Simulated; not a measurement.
# Na2Se4Al2Ca, a composed functional: a self-consistent calculation at fixed positions

Program: an electronic-structure code (development build), plane waves with its own PAW datasets. The cell is a stack of two films. It was generated, and needn't be a real material.

## Input

Lengths are in Å, energies in eV and positions fractional. Keys for the starting density, mixing and convergence are left out.

```yaml
crystal:
  lattice:
    - [3.750963, 0.024363, -0.02754]
    - [-1.541687, 3.362337, 0.022865]
    - [-0.119186, 0.054482, 16.442726]
  atoms:
    - { symbol: Na, position: [0.469007, 0.336471, 0.345088] }
    - { symbol: Na, position: [0.181857, 0.690068, 0.738709] }
    - { symbol: Se, position: [0.550721, 0.280289, 0.077267] }
    - { symbol: Se, position: [0.261988, 0.683167, 0.447591] }
    - { symbol: Se, position: [0.969937, 0.111935, 0.224268] }
    - { symbol: Se, position: [0.603753, 0.393971, 0.63414] }
    - { symbol: Al, position: [0.232913, 0.752115, 0.141594] }
    - { symbol: Al, position: [0.812673, 0.87217, 0.523552] }
    - { symbol: Ca, position: [0.387079, 0.807965, 0.900678] }
kpoints:
  mp_grid: { grid: [5, 5, 2], shift: [0.5, 0.0, 0.0] }
magnetization:
  spin_polarized: false
scf:
  occupations: { method: fermi_dirac, width: 0.0512 }
  lower_state_search: "off"
hamiltonian:
  pseudopotentials: { kind: paw }
  xc: { exchange: r2scan, correlation: pbe }
basis:
  ecutwfc: 500
```

## Result

- Free energy: -27796.1761 eV per cell, -3088.4640 eV per atom (its zero depends on the PAW datasets)
- Energy extrapolated to zero smearing: -27796.1696 eV per cell
- Valence electrons: 98
- k-points at the start of the run: 26
- Spin: not polarised

Electrons near each atom are the smooth valence density's integral over a sphere (radii in Å: Na 1.40, Se 1.40, Al 1.40, Ca 1.40). The spheres may overlap, only waves up to 11 Å⁻¹ are summed, and the values aren't ionic charges.

| Atom | Electrons |
|---|---|
| Na 1 | 8.48 |
| Na 2 | 8.35 |
| Se 3 | 15.37 |
| Se 4 | 15.37 |
| Se 5 | 15.30 |
| Se 6 | 15.16 |
| Al 7 | 2.42 |
| Al 8 | 2.08 |
| Ca 9 | 8.31 |

Long-wave Fourier components of the smooth valence density, as its integral over the cell times exp(-iG·r), in electrons:

| h k l | d, Å | Re | Im |
|---|---|---|---|
| 0 0 1 | 16.441 | -7.68 | -10.8 |
| 0 0 2 | 8.221 | -2.59 | -11.0 |
| 0 0 3 | 5.480 | 2.82 | -7.00 |
| 0 0 4 | 4.110 | -7.88 | 12.1 |
| 1 0 0 | 3.420 | -18.1 | -10.5 |
| 0 1 0 | 3.372 | -10.8 | -8.61 |
| 1 0 -1 | 3.355 | -2.61 | 13.9 |
| 1 0 1 | 3.341 | 0.36 | 0.16 |
| 0 1 1 | 3.308 | -4.41 | -20.9 |
| 0 1 -1 | 3.299 | 31.7 | 2.05 |
| 0 0 5 | 3.288 | -3.93 | -23.3 |
| 1 0 -2 | 3.169 | -39.0 | -6.84 |
| 1 0 2 | 3.146 | 2.80 | -0.81 |
| 1 -1 0 | 3.128 | -8.66 | -10.4 |

This state isn't known to be the ground state.
